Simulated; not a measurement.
# O2KTl, r2SCAN0: a self-consistent calculation at fixed positions

Program: an electronic-structure code (development build), plane waves with its own PAW datasets. The cell is a known structure type with other elements put in, at an estimated volume. It was generated, and needn't be a real material.

## Input

Lengths are in Å, energies in eV and positions fractional. Keys for the starting density, mixing and convergence are left out.

```yaml
crystal:
  lattice:
    - [1.830327, 3.170213, 0.0]
    - [-1.830327, 3.170213, 0.0]
    - [0.0, -2.113475, 6.010028]
  atoms:
    - { symbol: O, position: [0.25, 0.25, 0.75] }
    - { symbol: O, position: [0.75, 0.75, 0.25] }
    - { symbol: K, position: [0.5, 0.5, 0.5] }
    - { symbol: Tl, position: [0.0, 0.0, 0.0] }
kpoints:
  mp_grid: { grid: [4, 4, 2], shift: [0, 0, 0] }
magnetization:
  spin_polarized: false
scf:
  occupations: { method: gaussian, width: 0.0299 }
hamiltonian:
  pseudopotentials: { kind: paw }
  xc: r2scan0
basis:
  ecutwfc: 500
```

## Result

The hybrid ran on the mesh above. Its free energy and density were then corrected to a 6×6×3 mesh, by adding the change that an r2SCAN run showed between the two meshes.

- Free energy: -14132.0318 eV per cell, -3533.0079 eV per atom (its zero depends on the PAW datasets)
- Valence electrons: 34
- k-points at the start of the run: 14
- Spin: not polarised

Electrons near each atom are the smooth valence density's integral over a sphere (radii in Å: O 0.95, K 1.40, Tl 1.40). The spheres may overlap, only waves up to 11 Å⁻¹ are summed, and the values aren't ionic charges.

| Atom | Electrons |
|---|---|
| O 1 | 5.48 |
| O 2 | 5.48 |
| K 3 | 7.95 |
| Tl 4 | 10.90 |

Long-wave Fourier components of the smooth valence density, as its integral over the cell times exp(-iG·r), in electrons:

| h k l | d, Å | Re | Im |
|---|---|---|---|
| 0 0 1 | 6.010 | 3.14 | 0.00 |
| 0 1 0 | 3.122 | 1.87 | 0.00 |
| 1 0 0 | 3.122 | 1.87 | 0.00 |
| 1 1 -1 | 3.122 | 1.87 | 0.00 |
| 0 0 2 | 3.005 | 2.93 | 0.00 |
| 0 1 -1 | 2.991 | 2.90 | 0.00 |
| 1 0 -1 | 2.991 | 2.90 | 0.00 |
| 1 1 0 | 2.991 | 2.90 | 0.00 |
| 0 1 1 | 2.593 | 18.3 | 0.00 |
| 1 0 1 | 2.593 | 18.3 | 0.00 |
| 1 1 -2 | 2.593 | 18.3 | 0.00 |
| 0 1 -2 | 2.381 | 1.29 | 0.00 |
| 1 0 -2 | 2.381 | 1.29 | 0.00 |
| 1 1 1 | 2.381 | 1.29 | 0.00 |

This state isn't known to be the ground state.
